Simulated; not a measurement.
# NiSmC2, a composed functional: a self-consistent calculation at fixed positions

Program: an electronic-structure code (development build), plane waves with its own PAW datasets. The cell is a known structure type with other elements put in, at an estimated volume. It was generated, and needn't be a real material.

## Input

Lengths are in Å, energies in eV and positions fractional. Keys for the starting density, mixing and convergence are left out.

```yaml
crystal:
  lattice:
    - [-3.6620581, 0.0, 0.0]
    - [0.0, -2.32691178, 3.11949319]
    - [0.0, 2.32691178, 3.11949319]
  atoms:
    - { symbol: Ni, position: [0.5, 0.612, 0.612] }
    - { symbol: Sm, position: [0.0, 0.0, 0.0] }
    - { symbol: C, position: [0.5, 0.149, 0.455] }
    - { symbol: C, position: [0.5, 0.455, 0.149] }
kpoints:
  mp_grid: { grid: [5, 5, 5], shift: [0.5, 0.0, 0.0] }
magnetization:
  spin_polarized: false
scf:
  occupations: { method: fermi_dirac }
  lower_state_search: "off"
hamiltonian:
  pseudopotentials: { kind: paw }
  xc: { exchange: slater, correlation: pbe }
basis:
  ecutwfc: 420
```

## Result

- Free energy: -14193.1705 eV per cell, -3548.2926 eV per atom (its zero depends on the PAW datasets)
- Energy extrapolated to zero smearing: -14192.7722 eV per cell
- Valence electrons: 42
- k-points at the start of the run: 27
- Spin: not polarised

Electrons near each atom are the smooth valence density's integral over a sphere (radii in Å: Ni 1.38, Sm 1.40, C 1.06). The spheres may overlap, only waves up to 11 Å⁻¹ are summed, and the values aren't ionic charges.

| Atom | Electrons |
|---|---|
| Ni 1 | 18.18 |
| Sm 2 | 13.74 |
| C 3 | 3.98 |
| C 4 | 3.98 |

Long-wave Fourier components of the smooth valence density, as its integral over the cell times exp(-iG·r), in electrons:

| h k l | d, Å | Re | Im |
|---|---|---|---|
| 0 0 1 | 3.730 | -1.94 | 6.63 |
| 0 1 0 | 3.730 | -1.94 | 6.63 |
| 1 0 0 | 3.662 | -9.95 | 0.00 |
| 0 1 1 | 3.119 | 7.36 | -10.8 |
| 1 0 1 | 2.613 | 17.7 | -6.08 |
| 1 0 -1 | 2.613 | 17.7 | 6.08 |
| 1 1 0 | 2.613 | 17.7 | -6.08 |
| 1 -1 0 | 2.613 | 17.7 | 6.08 |
| 1 1 1 | 2.375 | 7.25 | 9.69 |
| 1 -1 -1 | 2.375 | 7.25 | -9.69 |
| 0 1 -1 | 2.327 | 16.9 | 0.00 |
| 1 1 -1 | 1.964 | -4.58 | 0.00 |
| 1 -1 1 | 1.964 | -4.58 | 0.00 |
| 0 1 2 | 1.899 | 10.6 | 9.18 |

This state isn't known to be the ground state.
